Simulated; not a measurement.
# SBi2Sn2, r2SCAN with spin-orbit coupling: a self-consistent calculation at fixed positions

Program: an electronic-structure code (development build), plane waves with its own PAW datasets. The cell is a known structure type with other elements put in, at an estimated volume. It was generated, and needn't be a real material.

## Input

Lengths are in Å, energies in eV and positions fractional. Keys for the starting density, mixing and convergence are left out.

```yaml
crystal:
  lattice:
    - [0.0, 4.242192, 0.0]
    - [4.242192, 0.0, 0.0]
    - [2.121096, 2.121096, -6.657658]
  atoms:
    - { symbol: S, position: [0.0, 0.0, 0.0] }
    - { symbol: Bi, position: [0.353, 0.353, 0.294] }
    - { symbol: Bi, position: [0.647, 0.647, 0.706] }
    - { symbol: Sn, position: [0.5, 0.0, 0.0] }
    - { symbol: Sn, position: [0.0, 0.5, 0.0] }
kpoints:
  mp_grid: { grid: [5, 5, 3], shift: [0.5, 0.5, 0.5] }
magnetization:
  noncollinear: true
  spin_orbit: true
scf:
  occupations: { method: fermi_dirac, width: 0.0452 }
hamiltonian:
  pseudopotentials: { kind: paw_fr }
  xc: r2scan
basis:
  ecutwfc: 500
```

## Result

- Free energy: -37707.7758 eV per cell, -7541.5552 eV per atom (its zero depends on the PAW datasets)
- Energy extrapolated to zero smearing: -37707.7695 eV per cell
- Valence electrons: 64
- k-points at the start of the run: 24
- Spin: spinor wavefunctions, with every site's spin moment under 0.01 μB

Electrons near each atom are the smooth valence density's integral over a sphere (radii in Å: S 1.32, Bi 1.40, Sn 1.40). The spheres may overlap, only waves up to 11 Å⁻¹ are summed, and the values aren't ionic charges.

| Atom | Electrons |
|---|---|
| S 1 | 6.70 |
| Bi 2 | 13.05 |
| Bi 3 | 13.05 |
| Sn 4 | 13.14 |
| Sn 5 | 13.14 |

Long-wave Fourier components of the smooth valence density, as its integral over the cell times exp(-iG·r), in electrons:

| h k l | d, Å | Re | Im |
|---|---|---|---|
| 0 0 1 | 6.658 | 22.5 | 0.00 |
| 0 1 0 | 4.042 | -8.59 | 0.00 |
| 0 1 1 | 4.042 | -8.59 | 0.00 |
| 1 0 0 | 4.042 | -8.59 | 0.00 |
| 1 0 1 | 4.042 | -8.59 | 0.00 |
| 0 0 2 | 3.329 | 5.86 | 0.00 |
| 0 1 2 | 3.067 | 17.9 | 0.00 |
| 0 1 -1 | 3.067 | 17.9 | 0.00 |
| 1 0 2 | 3.067 | 17.9 | 0.00 |
| 1 0 -1 | 3.067 | 17.9 | 0.00 |
| 1 1 1 | 3.000 | 2.30 | 0.00 |
| 1 -1 0 | 3.000 | 2.28 | 0.00 |
| 1 1 0 | 2.735 | -16.5 | 0.00 |
| 1 1 2 | 2.735 | -16.5 | 0.00 |

This state isn't known to be the ground state.
